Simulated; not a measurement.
# ZnCrF6, PBE +U with spin-orbit coupling: a self-consistent calculation at fixed positions

Program: an electronic-structure code (development build), plane waves with its own PAW datasets. The cell is a known structure type with other elements put in, then strained and with its atoms displaced. It was generated, and needn't be a real material.

## Input

Lengths are in Å, energies in eV and positions fractional. Keys for the starting density, mixing and convergence are left out.

```yaml
crystal:
  lattice:
    - [2.620569, 4.423213, -0.062038]
    - [-2.504565, 4.356238, 0.039595]
    - [-0.131437, -2.938311, 4.610203]
  atoms:
    - { symbol: Zn, position: [0.500284, 0.496964, 0.498672] }
    - { symbol: Cr, position: [0.003065, 0.000382, 0.992153], spin: 3, spin_axis: [-0.02404, -0.53731, 0.84304] }
    - { symbol: F, position: [0.228736, 0.623304, 0.777512] }
    - { symbol: F, position: [0.924201, 0.235489, 0.800968] }
    - { symbol: F, position: [0.614529, 0.956343, 0.776322] }
    - { symbol: F, position: [0.783373, 0.355845, 0.232423] }
    - { symbol: F, position: [0.100158, 0.761317, 0.228001] }
    - { symbol: F, position: [0.381855, 0.063422, 0.225733] }
kpoints:
  mp_grid: { grid: [4, 4, 4], shift: [0.0, 0.5, 0.0] }
magnetization:
  noncollinear: true
  spin_orbit: true
scf:
  occupations: { method: gaussian, width: 0.1355 }
hamiltonian:
  pseudopotentials: { kind: paw_fr }
  xc: pbe
  hubbard:
    projectors: all-electron-ortho-atomic
    sites: [{ species: Cr, l: d, u: 7.16, j: 0.77 }]
basis:
  ecutwfc: 420
```

## Result

- Free energy: -11544.2709 eV per cell, -1443.0339 eV per atom (its zero depends on the PAW datasets)
- Energy extrapolated to zero smearing: -11544.2709 eV per cell
- Valence electrons: 68
- k-points at the start of the run: 64
- Spin: spinor wavefunctions
- Total spin moment of the cell: about (-0.3, 0.2, 1.9) μB

Electrons near each atom are the smooth valence density's integral over a sphere (radii in Å: Zn 1.40, Cr 1.40, F 0.96). The spheres may overlap, only waves up to 11 Å⁻¹ are summed, and the values aren't ionic charges. The spin moments are the program's own, under a smooth weight round each atom that overlaps its neighbours', so an atom can show some of a neighbour's spin and they needn't add up to the total.

| Atom | Electrons | Spin moment (x, y, z), μB |
|---|---|---|
| Zn 1 | 10.80 | 0.00, 0.00, 0.00 |
| Cr 2 | 15.18 | -0.23, 0.18, 1.76 |
| F 3 | 6.70 | -0.01, 0.01, 0.13 |
| F 4 | 6.77 | -0.03, 0.03, 0.21 |
| F 5 | 6.70 | -0.02, 0.01, 0.14 |
| F 6 | 6.70 | -0.01, 0.01, 0.12 |
| F 7 | 6.72 | -0.02, 0.01, 0.10 |
| F 8 | 6.71 | -0.02, 0.01, 0.14 |

Eigenvalues of the Hubbard occupation matrices (spin and orbital together):

- Cr 2 3d: 0.10 0.11 0.18 0.26 0.28 0.30 0.32 0.34 0.97 0.97

Long-wave Fourier components of the smooth valence density, as its integral over the cell times exp(-iG·r), in electrons:

| h k l | d, Å | Re | Im |
|---|---|---|---|
| 0 0 1 | 4.600 | 7.98 | 0.06 |
| 1 0 0 | 4.211 | 4.56 | -1.21 |
| 0 1 0 | 4.208 | 5.61 | -1.44 |
| 1 1 -1 | 4.187 | 6.75 | -0.50 |
| 1 0 -1 | 3.819 | 22.8 | -0.44 |
| 1 1 0 | 3.696 | 22.6 | 0.26 |
| 0 1 -1 | 3.642 | 21.0 | -1.16 |
| 0 1 1 | 2.752 | 16.3 | -0.38 |
| 1 1 -2 | 2.718 | 13.6 | -2.85 |
| 1 0 1 | 2.684 | 15.3 | 0.11 |
| 2 1 -1 | 2.569 | 2.62 | -0.38 |
| 1 -1 0 | 2.560 | -1.85 | 0.62 |
| 1 2 -1 | 2.512 | 4.71 | -0.80 |
| 1 0 -2 | 2.389 | -0.21 | -1.21 |

This state isn't known to be the ground state.
